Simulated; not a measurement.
# Zn4Sr2Sb4, PBE: a self-consistent calculation at fixed positions

Program: an electronic-structure code (development build), plane waves with its own PAW datasets. The cell is a slab in vacuum. It was generated, and needn't be a real material.

## Input

Lengths are in Å, energies in eV and positions fractional. Keys for the starting density, mixing and convergence are left out.

```yaml
crystal:
  lattice:
    - [4.597213, 0.0, 0.0]
    - [-0.151847, -7.592144, 0.0]
    - [0.0, 0.0, 15.211544]
  atoms:
    - { symbol: Zn, position: [0.696314, 0.642069, 0.221455] }
    - { symbol: Zn, position: [0.269144, 0.609918, 0.45293] }
    - { symbol: Zn, position: [0.763394, 0.390257, 0.046131] }
    - { symbol: Zn, position: [0.216015, 0.328454, 0.277792] }
    - { symbol: Sr, position: [0.25236, 0.020414, 0.127094] }
    - { symbol: Sr, position: [0.801791, 0.997987, 0.390734] }
    - { symbol: Sb, position: [0.776427, 0.267853, 0.221297] }
    - { symbol: Sb, position: [0.293815, 0.266094, 0.475627] }
    - { symbol: Sb, position: [0.748855, 0.758618, 0.029916] }
    - { symbol: Sb, position: [0.282866, 0.721656, 0.289022] }
kpoints:
  mp_grid: { grid: [4, 3, 1], shift: [0.5, 0.0, 0.0] }
magnetization:
  spin_polarized: false
scf:
  occupations: { method: fermi_dirac }
  lower_state_search: "off"
hamiltonian:
  pseudopotentials: { kind: paw }
  xc: pbe
basis:
  ecutwfc: 420
```

## Result

- Free energy: -46301.5795 eV per cell, -4630.1579 eV per atom (its zero depends on the PAW datasets)
- Energy extrapolated to zero smearing: -46301.4799 eV per cell
- Valence electrons: 128
- k-points at the start of the run: 6
- Spin: not polarised

Electrons near each atom are the smooth valence density's integral over a sphere (radii in Å: Zn 1.40, Sr 1.40, Sb 1.40). The spheres may overlap, only waves up to 11 Å⁻¹ are summed, and the values aren't ionic charges.

| Atom | Electrons |
|---|---|
| Zn 1 | 11.31 |
| Zn 2 | 11.03 |
| Zn 3 | 10.91 |
| Zn 4 | 11.37 |
| Sr 5 | 8.02 |
| Sr 6 | 8.00 |
| Sb 7 | 13.37 |
| Sb 8 | 13.05 |
| Sb 9 | 12.99 |
| Sb 10 | 13.33 |

Long-wave Fourier components of the smooth valence density, as its integral over the cell times exp(-iG·r), in electrons:

| h k l | d, Å | Re | Im |
|---|---|---|---|
| 0 0 1 | 15.211 | -1.65 | -76.4 |
| 0 0 2 | 7.606 | -0.09 | 0.58 |
| 0 1 0 | 7.592 | -17.3 | -2.21 |
| 0 1 1 | 6.793 | -0.21 | 19.6 |
| 0 1 -1 | 6.793 | 2.93 | 0.33 |
| 0 1 2 | 5.373 | -3.00 | 0.77 |
| 0 1 -2 | 5.373 | 5.30 | 2.25 |
| 0 0 3 | 5.071 | -0.60 | -1.73 |
| 1 0 0 | 4.596 | -3.23 | -0.13 |
| 1 0 1 | 4.400 | 2.79 | 40.8 |
| 1 0 -1 | 4.400 | 3.64 | 38.9 |
| 0 1 3 | 4.217 | 2.84 | 7.44 |
| 0 1 -3 | 4.217 | -3.00 | 27.1 |
| 1 -1 0 | 3.967 | 7.46 | 7.40 |

This state isn't known to be the ground state.
